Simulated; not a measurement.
# Ge6Co6Fe, r2SCAN: a self-consistent calculation at fixed positions

Program: an electronic-structure code (development build), plane waves with its own PAW datasets. The cell is a known structure type with other elements put in, then strained and with its atoms displaced. It was generated, and needn't be a real material.

## Input

Lengths are in Å, energies in eV and positions fractional. Keys for the starting density, mixing and convergence are left out.

```yaml
crystal:
  lattice:
    - [5.092833, -0.122855, -0.074695]
    - [-2.652812, 4.291687, -0.08364]
    - [-0.11408, -0.213366, 7.935644]
  atoms:
    - { symbol: Ge, position: [0.330375, 0.672971, 0.000542] }
    - { symbol: Ge, position: [0.674246, 0.343853, 0.996354] }
    - { symbol: Co, position: [0.999681, 0.497132, 0.24993] }
    - { symbol: Co, position: [0.502027, 0.991447, 0.258619] }
    - { symbol: Co, position: [0.498713, 0.497869, 0.245486] }
    - { symbol: Co, position: [0.502822, 0.005552, 0.748862] }
    - { symbol: Co, position: [0.996058, 0.489086, 0.748081] }
    - { symbol: Co, position: [0.500885, 0.505526, 0.752457] }
    - { symbol: Ge, position: [0.999801, 0.997039, 0.339634] }
    - { symbol: Ge, position: [0.010619, 0.005883, 0.661774] }
    - { symbol: Fe, position: [0.99729, 0.999701, 0.999513] }
    - { symbol: Ge, position: [0.322469, 0.654101, 0.496295] }
    - { symbol: Ge, position: [0.675848, 0.347703, 0.50511] }
kpoints:
  mp_grid: { grid: [4, 4, 3], shift: [0.5, 0.0, 0.5] }
magnetization:
  spin_polarized: false
scf:
  occupations: { method: gaussian, width: 0.1017 }
  lower_state_search: "off"
hamiltonian:
  pseudopotentials: { kind: paw }
  xc: r2scan
basis:
  ecutwfc: 500
```

## Result

- Free energy: -61089.7606 eV per cell, -4699.2124 eV per atom (its zero depends on the PAW datasets)
- Energy extrapolated to zero smearing: -61089.7308 eV per cell
- Valence electrons: 202
- k-points at the start of the run: 24
- Spin: not polarised

Electrons near each atom are the smooth valence density's integral over a sphere (radii in Å: Ge 1.40, Co 1.39, Fe 1.40). The spheres may overlap, only waves up to 11 Å⁻¹ are summed, and the values aren't ionic charges.

| Atom | Electrons |
|---|---|
| Ge 1 | 13.24 |
| Ge 2 | 13.25 |
| Co 3 | 17.16 |
| Co 4 | 17.12 |
| Co 5 | 17.08 |
| Co 6 | 17.15 |
| Co 7 | 17.19 |
| Co 8 | 17.11 |
| Ge 9 | 13.16 |
| Ge 10 | 13.15 |
| Fe 11 | 15.25 |
| Ge 12 | 13.25 |
| Ge 13 | 13.26 |

Long-wave Fourier components of the smooth valence density, as its integral over the cell times exp(-iG·r), in electrons:

| h k l | d, Å | Re | Im |
|---|---|---|---|
| 0 0 1 | 7.923 | 0.79 | 0.51 |
| 1 -1 0 | 4.457 | -15.8 | 1.05 |
| 1 0 0 | 4.263 | -13.8 | 0.39 |
| 0 1 0 | 4.221 | -17.5 | -0.17 |
| 0 0 2 | 3.962 | -37.7 | 1.02 |
| 1 -1 1 | 3.889 | 3.40 | 0.00 |
| 1 -1 -1 | 3.881 | 0.98 | 0.18 |
| 1 0 -1 | 3.843 | 1.56 | 0.88 |
| 0 1 -1 | 3.816 | -1.25 | 0.65 |
| 1 0 1 | 3.671 | 0.09 | 0.66 |
| 0 1 1 | 3.641 | 3.79 | 0.58 |
| 1 0 -2 | 2.984 | 10.6 | 0.97 |
| 0 1 -2 | 2.974 | 8.52 | -0.58 |
| 1 -1 2 | 2.965 | 8.25 | -2.92 |

This state isn't known to be the ground state.
